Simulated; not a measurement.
# Os2Sb4, a composed functional: a self-consistent calculation at fixed positions

Program: an electronic-structure code (development build), plane waves with its own PAW datasets. The cell matches entry 9009918 of the Crystallography Open Database, at 0.969 times its volume per atom.

## Input

Lengths are in Å, energies in eV and positions fractional. Keys for the starting density, mixing and convergence are left out.

```yaml
crystal:
  lattice:
    - [5.87812013, 0.0, 0.0]
    - [0.0, 6.61640988, 0.0]
    - [0.0, 0.0, 3.17686218]
  atoms:
    - { symbol: Os, position: [0.0, 0.0, 0.0] }
    - { symbol: Os, position: [0.5, 0.5, 0.5] }
    - { symbol: Sb, position: [0.1848, 0.3596, 0.0] }
    - { symbol: Sb, position: [0.8152, 0.6404, 0.0] }
    - { symbol: Sb, position: [0.6848, 0.1404, 0.5] }
    - { symbol: Sb, position: [0.3152, 0.8596, 0.5] }
kpoints:
  mp_grid: { grid: [3, 3, 6], shift: [0.5, 0.5, 0.5] }
magnetization:
  spin_polarized: false
scf:
  occupations: { method: fermi_dirac }
  lower_state_search: "off"
hamiltonian:
  pseudopotentials: { kind: paw }
  xc:
    exchange: { pbe: { weight: 1.0, kappa: 1.124, mu: 0.2562 } }
    correlation: pbe
basis:
  ecutwfc: 420
```

## Result

- Free energy: -48986.1751 eV per cell, -8164.3625 eV per atom (its zero depends on the PAW datasets)
- Energy extrapolated to zero smearing: -48986.1704 eV per cell
- Valence electrons: 92
- k-points at the start of the run: 12
- Spin: not polarised

Electrons near each atom are the smooth valence density's integral over a sphere (radii in Å: Os 1.40, Sb 1.40). The spheres may overlap, only waves up to 11 Å⁻¹ are summed, and the values aren't ionic charges.

| Atom | Electrons |
|---|---|
| Os 1 | 15.11 |
| Os 2 | 15.11 |
| Sb 3 | 13.34 |
| Sb 4 | 13.34 |
| Sb 5 | 13.34 |
| Sb 6 | 13.34 |

Long-wave Fourier components of the smooth valence density, as its integral over the cell times exp(-iG·r), in electrons:

| h k l | d, Å | Re | Im |
|---|---|---|---|
| 1 1 0 | 4.394 | 12.9 | 0.00 |
| 1 -1 0 | 4.394 | 12.9 | 0.00 |
| 0 2 0 | 3.308 | 12.6 | 0.00 |
| 2 0 0 | 2.939 | -5.98 | 0.00 |
| 1 2 0 | 2.883 | 30.7 | 0.00 |
| 1 -2 0 | 2.883 | -30.7 | 0.00 |
| 0 1 1 | 2.864 | -4.29 | 0.00 |
| 0 1 -1 | 2.864 | -4.29 | 0.00 |
| 1 0 1 | 2.795 | 30.4 | 0.00 |
| 1 0 -1 | 2.795 | 30.4 | 0.00 |
| 2 1 0 | 2.686 | -18.2 | 0.00 |
| 2 -1 0 | 2.686 | 18.2 | 0.00 |
| 1 1 1 | 2.575 | -21.9 | 0.00 |
| 1 1 -1 | 2.575 | -21.9 | 0.00 |

This state isn't known to be the ground state.
